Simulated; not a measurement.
# Fe2As2Mn2, PBE: a self-consistent calculation at fixed positions

Program: an electronic-structure code (development build), plane waves with its own PAW datasets. The cell matches entry 1526827 of the Crystallography Open Database, at 1.005 times its volume per atom.

## Input

Lengths are in Å, energies in eV and positions fractional. Keys for the starting density, mixing and convergence are left out.

```yaml
crystal:
  lattice:
    - [3.748707, 0.0, 0.0]
    - [0.0, 3.748707, 0.0]
    - [0.0, 0.0, 6.004]
  atoms:
    - { symbol: Fe, position: [0.0, 0.0, 0.0] }
    - { symbol: Fe, position: [0.5, 0.5, 0.0] }
    - { symbol: As, position: [0.0, 0.5, 0.746] }
    - { symbol: As, position: [0.5, 0.0, 0.254] }
    - { symbol: Mn, position: [0.0, 0.5, 0.3293] }
    - { symbol: Mn, position: [0.5, 0.0, 0.6707] }
kpoints:
  mp_grid: { grid: [5, 5, 3], shift: [0.0, 0.0, 0.0] }
magnetization:
  spin_polarized: false
scf:
  occupations: { method: fermi_dirac }
  lower_state_search: "off"
hamiltonian:
  pseudopotentials: { kind: paw }
  xc: pbe
basis:
  ecutwfc: 420
```

## Result

- Free energy: -26470.1373 eV per cell, -4411.6896 eV per atom (its zero depends on the PAW datasets)
- Energy extrapolated to zero smearing: -26469.9589 eV per cell
- Valence electrons: 92
- k-points at the start of the run: 12
- Spin: not polarised

Electrons near each atom are the smooth valence density's integral over a sphere (radii in Å: Fe 1.40, As 1.40, Mn 1.40). The spheres may overlap, only waves up to 11 Å⁻¹ are summed, and the values aren't ionic charges.

| Atom | Electrons |
|---|---|
| Fe 1 | 16.10 |
| Fe 2 | 16.10 |
| As 3 | 14.45 |
| As 4 | 14.45 |
| Mn 5 | 14.37 |
| Mn 6 | 14.37 |

Long-wave Fourier components of the smooth valence density, as its integral over the cell times exp(-iG·r), in electrons:

| h k l | d, Å | Re | Im |
|---|---|---|---|
| 0 0 1 | 6.004 | 15.6 | 0.00 |
| 0 1 1 | 3.180 | 0.00 | -1.87 |
| 0 1 -1 | 3.180 | 0.00 | 1.87 |
| 1 0 1 | 3.180 | 0.00 | 1.87 |
| 1 0 -1 | 3.180 | 0.00 | -1.87 |
| 0 0 2 | 3.002 | -8.38 | 0.00 |
| 1 1 0 | 2.651 | -16.3 | 0.00 |
| 1 -1 0 | 2.651 | -16.3 | 0.00 |
| 1 1 1 | 2.425 | 28.8 | 0.00 |
| 1 1 -1 | 2.425 | 28.8 | 0.00 |
| 1 -1 1 | 2.425 | 28.8 | 0.00 |
| 1 -1 -1 | 2.425 | 28.8 | 0.00 |
| 0 1 2 | 2.343 | 0.00 | -13.7 |
| 0 1 -2 | 2.343 | 0.00 | 13.7 |

This state isn't known to be the ground state.
